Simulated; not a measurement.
# ErTe, PBE: a self-consistent calculation at fixed positions

Program: an electronic-structure code (development build), plane waves with its own PAW datasets. The system is an isolated atom, molecule or cluster in a periodic box.

## Input

Lengths are in Å, energies in eV and positions fractional. Keys for the starting density, mixing and convergence are left out.

```yaml
crystal:
  lattice:
    - [13.901456, 0.0, 0.0]
    - [0.0, 9.984762, 0.0]
    - [0.0, 0.0, 10.9228]
  atoms:
    - { symbol: Er, position: [0.06066, 0.533669, 0.051861] }
    - { symbol: Te, position: [0.280543, 0.593394, 0.131277] }
kpoints:
  mp_grid: { grid: [1, 1, 1], shift: [0.0, 0.0, 0.0] }
magnetization:
  spin_polarized: false
scf:
  occupations: { method: fermi_dirac, width: 0.032 }
  lower_state_search: "off"
hamiltonian:
  pseudopotentials: { kind: paw }
  xc: pbe
basis:
  ecutwfc: 420
```

## Result

- Free energy: -19063.5466 eV per cell, -9531.7733 eV per atom (its zero depends on the PAW datasets)
- Energy extrapolated to zero smearing: -19063.4573 eV per cell
- Valence electrons: 38
- k-points at the start of the run: 1
- Spin: not polarised

Electrons near each atom are the smooth valence density's integral over a sphere (radii in Å: Er 1.40, Te 1.40). The spheres may overlap, only waves up to 11 Å⁻¹ are summed, and the values aren't ionic charges.

| Atom | Electrons |
|---|---|
| Er 1 | 19.92 |
| Te 2 | 13.95 |

Long-wave Fourier components of the smooth valence density, as its integral over the cell times exp(-iG·r), in electrons:

| h k l | d, Å | Re | Im |
|---|---|---|---|
| 1 0 0 | 13.902 | 16.4 | -23.6 |
| 0 0 1 | 10.923 | 30.2 | -18.1 |
| 0 1 0 | 9.985 | -33.0 | 12.9 |
| 1 0 1 | 8.589 | 2.36 | -21.3 |
| 1 0 -1 | 8.589 | 29.2 | -13.3 |
| 1 1 0 | 8.110 | -6.06 | 22.0 |
| 1 -1 0 | 8.110 | -25.6 | 17.2 |
| 0 1 1 | 7.370 | -19.4 | 24.7 |
| 0 1 -1 | 7.370 | -34.0 | -5.72 |
| 2 0 0 | 6.951 | 0.39 | -8.26 |
| 1 1 1 | 6.511 | 2.62 | 15.1 |
| 1 1 -1 | 6.511 | -19.5 | 19.4 |
| 1 -1 1 | 6.511 | -11.2 | 22.3 |
| 1 -1 -1 | 6.511 | -32.6 | 1.83 |

This state isn't known to be the ground state.
